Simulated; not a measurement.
# Cu4AgN, r2SCANh: a self-consistent calculation at fixed positions

Program: an electronic-structure code (development build), plane waves with its own PAW datasets. The cell is a known structure type with other elements put in, at an estimated volume. It was generated, and needn't be a real material.

## Input

Lengths are in Å, energies in eV and positions fractional. Keys for the starting density, mixing and convergence are left out.

```yaml
crystal:
  lattice:
    - [0.0, 3.38014921, 3.38014921]
    - [3.38014921, 0.0, 3.38014921]
    - [3.38014921, 3.38014921, 0.0]
  atoms:
    - { symbol: Cu, position: [0.625, 0.625, 0.625], spin: 1.0 }
    - { symbol: Cu, position: [0.125, 0.625, 0.625], spin: 1.0 }
    - { symbol: Cu, position: [0.625, 0.625, 0.125], spin: 1.0 }
    - { symbol: Cu, position: [0.625, 0.125, 0.625], spin: 1.0 }
    - { symbol: Ag, position: [0.0, 0.0, 0.0] }
    - { symbol: "N", position: [0.25, 0.25, 0.25] }
kpoints:
  mp_grid: { grid: [3, 3, 3], shift: [0, 0, 0] }
magnetization:
  spin_polarized: true
scf:
  occupations: { method: gaussian, width: 0.0418 }
hamiltonian:
  pseudopotentials: { kind: paw }
  xc: r2scanh
basis:
  ecutwfc: 500
```

## Result

The hybrid ran on the mesh above. Its free energy and density were then corrected to a 5×5×5 mesh, by adding the change that an r2SCAN run showed between the two meshes.

- Free energy: -34503.9854 eV per cell, -5750.6642 eV per atom (its zero depends on the PAW datasets)
- Valence electrons: 100
- k-points at the start of the run: 4
- Spin: collinear, with every site's spin moment under 0.01 μB

Electrons near each atom are the smooth valence density's integral over a sphere (radii in Å: Cu 1.40, Ag 1.40, N 1.02). The spheres may overlap, only waves up to 11 Å⁻¹ are summed, and the values aren't ionic charges.

| Atom | Electrons |
|---|---|
| Cu 1 | 18.82 |
| Cu 2 | 18.82 |
| Cu 3 | 18.82 |
| Cu 4 | 18.82 |
| Ag 5 | 18.10 |
| N 6 | 4.26 |

Long-wave Fourier components of the smooth valence density, as its integral over the cell times exp(-iG·r), in electrons:

| h k l | d, Å | Re | Im |
|---|---|---|---|
| 0 1 0 | 3.903 | -8.00 | 18.8 |
| 1 0 0 | 3.903 | -8.00 | 18.8 |
| 1 1 1 | 3.903 | -8.00 | -18.8 |
| 0 0 1 | 3.903 | -8.00 | 18.8 |
| 0 1 1 | 3.380 | 9.99 | 0.00 |
| 1 0 1 | 3.380 | 9.99 | 0.00 |
| 1 1 0 | 3.380 | 9.99 | 0.00 |
| 1 1 2 | 2.390 | 13.0 | 0.00 |
| 1 2 1 | 2.390 | 13.0 | 0.00 |
| 1 -1 0 | 2.390 | 13.0 | 0.00 |
| 2 1 1 | 2.390 | 13.0 | 0.00 |
| 0 1 -1 | 2.390 | 13.0 | 0.00 |
| 1 0 -1 | 2.390 | 13.0 | 0.00 |
| 0 2 1 | 2.038 | 25.0 | 18.3 |

This state isn't known to be the ground state.
